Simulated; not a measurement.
# Ba2Pb2F2, a composed functional: a self-consistent calculation at fixed positions

Program: an electronic-structure code (development build), plane waves with its own PAW datasets. The cell is a known structure type with other elements put in, then strained and with its atoms displaced. It was generated, and needn't be a real material.

## Input

Lengths are in Å, energies in eV and positions fractional. Keys for the starting density, mixing and convergence are left out.

```yaml
crystal:
  lattice:
    - [4.408112, 0.033824, 0.045272]
    - [0.033824, 4.391711, 0.012578]
    - [0.077451, 0.021518, 7.621129]
  atoms:
    - { symbol: Ba, position: [0.268039, 0.245075, 0.200876] }
    - { symbol: Ba, position: [0.707505, 0.716709, 0.850469] }
    - { symbol: Pb, position: [0.191816, 0.262983, 0.675375] }
    - { symbol: Pb, position: [0.747462, 0.73267, 0.356322] }
    - { symbol: F, position: [0.739561, 0.241001, 0.035163] }
    - { symbol: F, position: [0.217225, 0.808778, 0.995723] }
kpoints:
  mp_grid: { grid: [4, 4, 3], shift: [0.0, 0.0, 0.0] }
magnetization:
  spin_polarized: false
scf:
  occupations: { method: fermi_dirac }
  lower_state_search: "off"
hamiltonian:
  pseudopotentials: { kind: paw }
  xc: { exchange: { rpbe: 0.66, slater: 0.34 }, correlation: pbe }
basis:
  ecutwfc: 420
```

## Result

- Free energy: -36919.8172 eV per cell, -6153.3029 eV per atom (its zero depends on the PAW datasets)
- Energy extrapolated to zero smearing: -36919.7105 eV per cell
- Valence electrons: 62
- k-points at the start of the run: 26
- Spin: not polarised

Electrons near each atom are the smooth valence density's integral over a sphere (radii in Å: Ba 1.40, Pb 1.40, F 0.96). The spheres may overlap, only waves up to 11 Å⁻¹ are summed, and the values aren't ionic charges.

| Atom | Electrons |
|---|---|
| Ba 1 | 7.48 |
| Ba 2 | 7.48 |
| Pb 3 | 12.02 |
| Pb 4 | 12.04 |
| F 5 | 6.72 |
| F 6 | 6.71 |

Long-wave Fourier components of the smooth valence density, as its integral over the cell times exp(-iG·r), in electrons:

| h k l | d, Å | Re | Im |
|---|---|---|---|
| 0 0 1 | 7.620 | 7.20 | -1.16 |
| 1 0 0 | 4.407 | 2.18 | 0.63 |
| 0 1 0 | 4.391 | -0.33 | -0.55 |
| 1 0 1 | 3.849 | 6.37 | 2.16 |
| 0 1 1 | 3.814 | 8.29 | -1.32 |
| 0 0 2 | 3.810 | -1.52 | 1.11 |
| 0 1 -1 | 3.796 | -2.43 | 0.45 |
| 1 0 -1 | 3.782 | -9.34 | -3.19 |
| 1 1 0 | 3.135 | -11.0 | -4.77 |
| 1 -1 0 | 3.087 | 11.4 | -0.78 |
| 1 1 1 | 2.918 | 18.1 | -0.41 |
| 1 0 2 | 2.912 | -14.8 | 1.01 |
| 0 1 2 | 2.886 | -17.1 | 3.33 |
| 1 1 -1 | 2.880 | 12.6 | 1.25 |

This state isn't known to be the ground state.
